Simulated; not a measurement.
# Rh2Ti10Sb4, PBE: a self-consistent calculation at fixed positions

Program: an electronic-structure code (development build), plane waves with its own PAW datasets. The cell is a crystal's, with a point defect. It was generated, and needn't be a real material.

## Input

Lengths are in Å, energies in eV and positions fractional. Keys for the starting density, mixing and convergence are left out.

```yaml
crystal:
  lattice:
    - [-0.051324, 0.083087, 5.29676]
    - [5.127905, -5.000945, 2.515764]
    - [5.146437, 4.968153, -2.617041]
  atoms:
    - { symbol: Rh, position: [0.202964, 0.872919, 0.325971] }
    - { symbol: Ti, position: [0.099377, 0.714847, 0.838194] }
    - { symbol: Ti, position: [0.775306, 0.153141, 0.69465] }
    - { symbol: Ti, position: [0.892459, 0.277296, 0.139127] }
    - { symbol: Ti, position: [0.343267, 0.263699, 0.845962] }
    - { symbol: Ti, position: [0.397789, 0.906126, 0.694221] }
    - { symbol: Ti, position: [0.723012, 0.70388, 0.13577] }
    - { symbol: Ti, position: [0.540741, 0.157315, 0.286196] }
    - { symbol: Ti, position: [0.766714, 0.452615, 0.480839] }
    - { symbol: Ti, position: [0.247616, 0.500103, 0.492181] }
    - { symbol: Ti, position: [0.277129, 0.995927, 0.039546] }
    - { symbol: Rh, position: [0.759123, 0.971368, 0.035386] }
    - { symbol: Sb, position: [0.697969, 0.491375, 0.849769] }
    - { symbol: Sb, position: [0.151201, 0.185425, 0.508799] }
    - { symbol: Sb, position: [0.308772, 0.493007, 0.16376] }
    - { symbol: Sb, position: [0.82662, 0.81055, 0.501213] }
kpoints:
  mp_grid: { grid: [4, 3, 3], shift: [0.0, 0.5, 0.5] }
magnetization:
  spin_polarized: false
scf:
  occupations: { method: fermi_dirac, width: 0.0123 }
  lower_state_search: "off"
hamiltonian:
  pseudopotentials: { kind: paw }
  xc: pbe
basis:
  ecutwfc: 420
```

## Result

- Free energy: -63742.6714 eV per cell, -3983.9170 eV per atom (its zero depends on the PAW datasets)
- Energy extrapolated to zero smearing: -63742.6663 eV per cell
- Valence electrons: 214
- k-points at the start of the run: 19
- Spin: not polarised

Electrons near each atom are the smooth valence density's integral over a sphere (radii in Å: Rh 1.40, Ti 1.40, Sb 1.40). The spheres may overlap, only waves up to 11 Å⁻¹ are summed, and the values aren't ionic charges.

| Atom | Electrons |
|---|---|
| Rh 1 | 16.31 |
| Ti 2 | 10.94 |
| Ti 3 | 10.94 |
| Ti 4 | 11.09 |
| Ti 5 | 11.07 |
| Ti 6 | 11.08 |
| Ti 7 | 11.19 |
| Ti 8 | 11.16 |
| Ti 9 | 11.30 |
| Ti 10 | 11.14 |
| Ti 11 | 11.28 |
| Rh 12 | 16.62 |
| Sb 13 | 13.43 |
| Sb 14 | 13.82 |
| Sb 15 | 13.43 |
| Sb 16 | 13.45 |

Long-wave Fourier components of the smooth valence density, as its integral over the cell times exp(-iG·r), in electrons:

| h k l | d, Å | Re | Im |
|---|---|---|---|
| 0 1 0 | 7.205 | 12.2 | -2.66 |
| 0 0 1 | 7.162 | 0.98 | -10.1 |
| 0 1 1 | 5.136 | 8.92 | -0.93 |
| 0 1 -1 | 5.024 | 0.94 | 5.61 |
| 1 0 0 | 4.747 | 1.59 | 0.09 |
| 1 0 -1 | 4.743 | -5.10 | 13.0 |
| 1 1 0 | 4.669 | 0.06 | 3.54 |
| 1 1 -1 | 4.623 | -2.88 | 9.40 |
| 0 2 0 | 3.602 | 7.00 | 11.7 |
| 0 0 2 | 3.581 | 10.5 | -5.28 |
| 1 -1 -1 | 3.522 | -7.68 | 6.24 |
| 1 -1 0 | 3.504 | 1.28 | -10.9 |
| 1 0 1 | 3.464 | -15.2 | 8.56 |
| 1 0 -2 | 3.461 | 3.89 | 11.0 |

This state isn't known to be the ground state.
